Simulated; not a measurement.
# Rb3Cl6Sc, r2SCAN: a self-consistent calculation at fixed positions

Program: an electronic-structure code (development build), plane waves with its own PAW datasets. The cell is disordered. It was generated, and needn't be a real material.

## Input

Lengths are in Å, energies in eV and positions fractional. Keys for the starting density, mixing and convergence are left out.

```yaml
crystal:
  lattice:
    - [7.770754, -0.017695, -1.380514]
    - [-0.181075, 6.157691, 1.607838]
    - [-0.841174, -1.414315, 6.996081]
  atoms:
    - { symbol: Rb, position: [0.832024, 0.191735, 0.23889] }
    - { symbol: Rb, position: [0.27541, 0.484667, 0.112607] }
    - { symbol: Rb, position: [0.974992, 0.95467, 0.802369] }
    - { symbol: Cl, position: [0.412004, 0.994867, 0.175283] }
    - { symbol: Cl, position: [0.830635, 0.505088, 0.596082] }
    - { symbol: Cl, position: [0.398411, 0.894729, 0.835818] }
    - { symbol: Cl, position: [0.232407, 0.334637, 0.670628] }
    - { symbol: Cl, position: [0.073195, 0.621267, 0.436052] }
    - { symbol: Cl, position: [0.403832, 0.737108, 0.521676] }
    - { symbol: Sc, position: [0.534977, 0.188985, 0.565173] }
kpoints:
  mp_grid: { grid: [3, 3, 3], shift: [0.5, 0.0, 0.5] }
magnetization:
  spin_polarized: false
scf:
  occupations: { method: fermi_dirac }
  lower_state_search: "off"
hamiltonian:
  pseudopotentials: { kind: paw }
  xc: r2scan
basis:
  ecutwfc: 500
```

## Result

- Free energy: -18485.6422 eV per cell, -1848.5642 eV per atom (its zero depends on the PAW datasets)
- Energy extrapolated to zero smearing: -18485.5625 eV per cell
- Valence electrons: 80
- k-points at the start of the run: 14
- Spin: not polarised

Electrons near each atom are the smooth valence density's integral over a sphere (radii in Å: Rb 1.40, Cl 1.28, Sc 1.40). The spheres may overlap, only waves up to 11 Å⁻¹ are summed, and the values aren't ionic charges.

| Atom | Electrons |
|---|---|
| Rb 1 | 7.44 |
| Rb 2 | 7.46 |
| Rb 3 | 7.44 |
| Cl 4 | 6.19 |
| Cl 5 | 6.17 |
| Cl 6 | 6.21 |
| Cl 7 | 6.22 |
| Cl 8 | 6.25 |
| Cl 9 | 6.19 |
| Sc 10 | 9.11 |

Long-wave Fourier components of the smooth valence density, as its integral over the cell times exp(-iG·r), in electrons:

| h k l | d, Å | Re | Im |
|---|---|---|---|
| 1 0 0 | 7.551 | -5.74 | -12.2 |
| 0 0 1 | 6.883 | -14.3 | 5.84 |
| 0 1 0 | 6.344 | 2.45 | -4.49 |
| 1 0 -1 | 5.998 | 0.31 | -5.36 |
| 1 -1 0 | 5.008 | -17.4 | 2.23 |
| 0 1 1 | 4.759 | 6.48 | 5.20 |
| 1 1 0 | 4.720 | -1.60 | 6.16 |
| 0 1 -1 | 4.576 | 11.3 | -1.72 |
| 1 -1 -1 | 4.549 | 1.48 | -1.64 |
| 1 0 1 | 4.495 | 3.25 | -4.60 |
| 1 1 -1 | 4.190 | 1.22 | -0.12 |
| 2 0 -1 | 3.792 | -8.89 | -0.79 |
| 2 0 0 | 3.776 | 4.78 | 16.7 |
| 1 -1 1 | 3.685 | 15.2 | 16.7 |

This state isn't known to be the ground state.
